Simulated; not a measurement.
# Y2O2Cl2, a composed functional: a self-consistent calculation at fixed positions

Program: an electronic-structure code (development build), plane waves with its own PAW datasets. The cell matches entry 9009190 of the Crystallography Open Database, at 0.964 times its volume per atom.

## Input

Lengths are in Å, energies in eV and positions fractional. Keys for the starting density, mixing and convergence are left out.

```yaml
crystal:
  lattice:
    - [3.85524094, 0.0, 0.0]
    - [0.0, 3.85524094, 0.0]
    - [0.0, 0.0, 6.5162758]
  atoms:
    - { symbol: "Y", position: [0.0, 0.5, 0.18] }
    - { symbol: "Y", position: [0.5, 0.0, 0.82] }
    - { symbol: O, position: [0.0, 0.0, 0.0] }
    - { symbol: O, position: [0.5, 0.5, 0.0] }
    - { symbol: Cl, position: [0.0, 0.5, 0.64] }
    - { symbol: Cl, position: [0.5, 0.0, 0.36] }
kpoints:
  mp_grid: { grid: [5, 5, 3], shift: [0.5, 0.5, 0.0] }
magnetization:
  spin_polarized: false
scf:
  occupations: { method: gaussian, width: 0.1327 }
  lower_state_search: "off"
hamiltonian:
  pseudopotentials: { kind: paw }
  xc: { exchange: slater, correlation: pbe }
basis:
  ecutwfc: 420
```

## Result

- Free energy: -10564.5224 eV per cell, -1760.7537 eV per atom (its zero depends on the PAW datasets)
- Energy extrapolated to zero smearing: -10564.5224 eV per cell
- Valence electrons: 48
- k-points at the start of the run: 12
- Spin: not polarised

Electrons near each atom are the smooth valence density's integral over a sphere (radii in Å: Y 1.40, O 0.95, Cl 1.28). The spheres may overlap, only waves up to 11 Å⁻¹ are summed, and the values aren't ionic charges.

| Atom | Electrons |
|---|---|
| Y 1 | 9.00 |
| Y 2 | 9.00 |
| O 3 | 5.68 |
| O 4 | 5.68 |
| Cl 5 | 6.19 |
| Cl 6 | 6.19 |

Long-wave Fourier components of the smooth valence density, as its integral over the cell times exp(-iG·r), in electrons:

| h k l | d, Å | Re | Im |
|---|---|---|---|
| 0 0 1 | 6.516 | 11.5 | 0.00 |
| 0 1 1 | 3.318 | 0.00 | 4.43 |
| 0 1 -1 | 3.318 | 0.00 | -4.43 |
| 1 0 1 | 3.318 | 0.00 | -4.43 |
| 1 0 -1 | 3.318 | 0.00 | 4.43 |
| 0 0 2 | 3.258 | 0.86 | 0.00 |
| 1 1 0 | 2.726 | -6.87 | 0.00 |
| 1 -1 0 | 2.726 | -6.87 | 0.00 |
| 1 1 1 | 2.515 | 7.57 | 0.00 |
| 1 1 -1 | 2.515 | 7.57 | 0.00 |
| 1 -1 1 | 2.515 | 7.57 | 0.00 |
| 1 -1 -1 | 2.515 | 7.57 | 0.00 |
| 0 1 2 | 2.489 | 0.00 | 11.3 |
| 0 1 -2 | 2.489 | 0.00 | -11.3 |

This state isn't known to be the ground state.
